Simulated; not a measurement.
# S4FeNi2, a composed functional: a self-consistent calculation at fixed positions

Program: an electronic-structure code (development build), plane waves with its own PAW datasets. The cell is a known structure type with other elements put in, at an estimated volume. It was generated, and needn't be a real material.

## Input

Lengths are in Å, energies in eV and positions fractional. Keys for the starting density, mixing and convergence are left out.

```yaml
crystal:
  lattice:
    - [0.0, 5.31680371, 0.0]
    - [5.31680371, 0.0, 0.0]
    - [2.65840185, 2.65840185, -4.93075315]
  atoms:
    - { symbol: S, position: [0.37, 0.38, 0.74] }
    - { symbol: S, position: [0.62, 0.11, 0.26] }
    - { symbol: S, position: [0.89, 0.88, 0.74] }
    - { symbol: S, position: [0.12, 0.63, 0.26] }
    - { symbol: Fe, position: [0.5, 0.5, 0.0] }
    - { symbol: Ni, position: [0.75, 0.25, 0.5] }
    - { symbol: Ni, position: [0.0, 0.0, 0.0] }
kpoints:
  mp_grid: { grid: [4, 4, 4], shift: [0.0, 0.0, 0.5] }
magnetization:
  spin_polarized: false
scf:
  occupations: { method: fermi_dirac }
  lower_state_search: "off"
hamiltonian:
  pseudopotentials: { kind: paw }
  xc: { exchange: r2scan, correlation: pbe }
basis:
  ecutwfc: 500
```

## Result

- Free energy: -19798.4814 eV per cell, -2828.3545 eV per atom (its zero depends on the PAW datasets)
- Energy extrapolated to zero smearing: -19798.3476 eV per cell
- Valence electrons: 76
- k-points at the start of the run: 12
- Spin: not polarised

Electrons near each atom are the smooth valence density's integral over a sphere (radii in Å: S 1.32, Fe 1.40, Ni 1.38). The spheres may overlap, only waves up to 11 Å⁻¹ are summed, and the values aren't ionic charges.

| Atom | Electrons |
|---|---|
| S 1 | 5.32 |
| S 2 | 5.32 |
| S 3 | 5.32 |
| S 4 | 5.32 |
| Fe 5 | 15.61 |
| Ni 6 | 17.74 |
| Ni 7 | 17.76 |

Long-wave Fourier components of the smooth valence density, as its integral over the cell times exp(-iG·r), in electrons:

| h k l | d, Å | Re | Im |
|---|---|---|---|
| 0 0 1 | 4.931 | 12.7 | 0.00 |
| 0 1 0 | 4.680 | 2.51 | -15.3 |
| 1 0 0 | 4.680 | 2.51 | 15.3 |
| 0 1 1 | 4.680 | 2.51 | 15.3 |
| 1 0 1 | 4.680 | 2.51 | -15.3 |
| 1 1 1 | 3.760 | 12.5 | 0.00 |
| 1 -1 0 | 3.760 | 12.5 | 0.00 |
| 1 1 0 | 2.990 | 38.4 | 10.2 |
| 1 1 2 | 2.990 | 38.4 | -10.2 |
| 1 -1 1 | 2.990 | 38.4 | 10.2 |
| 1 -1 -1 | 2.990 | 38.4 | -10.2 |
| 0 1 2 | 2.796 | 1.98 | -13.2 |
| 0 1 -1 | 2.796 | 1.98 | 13.2 |
| 1 0 2 | 2.796 | 1.98 | 13.2 |

This state isn't known to be the ground state.
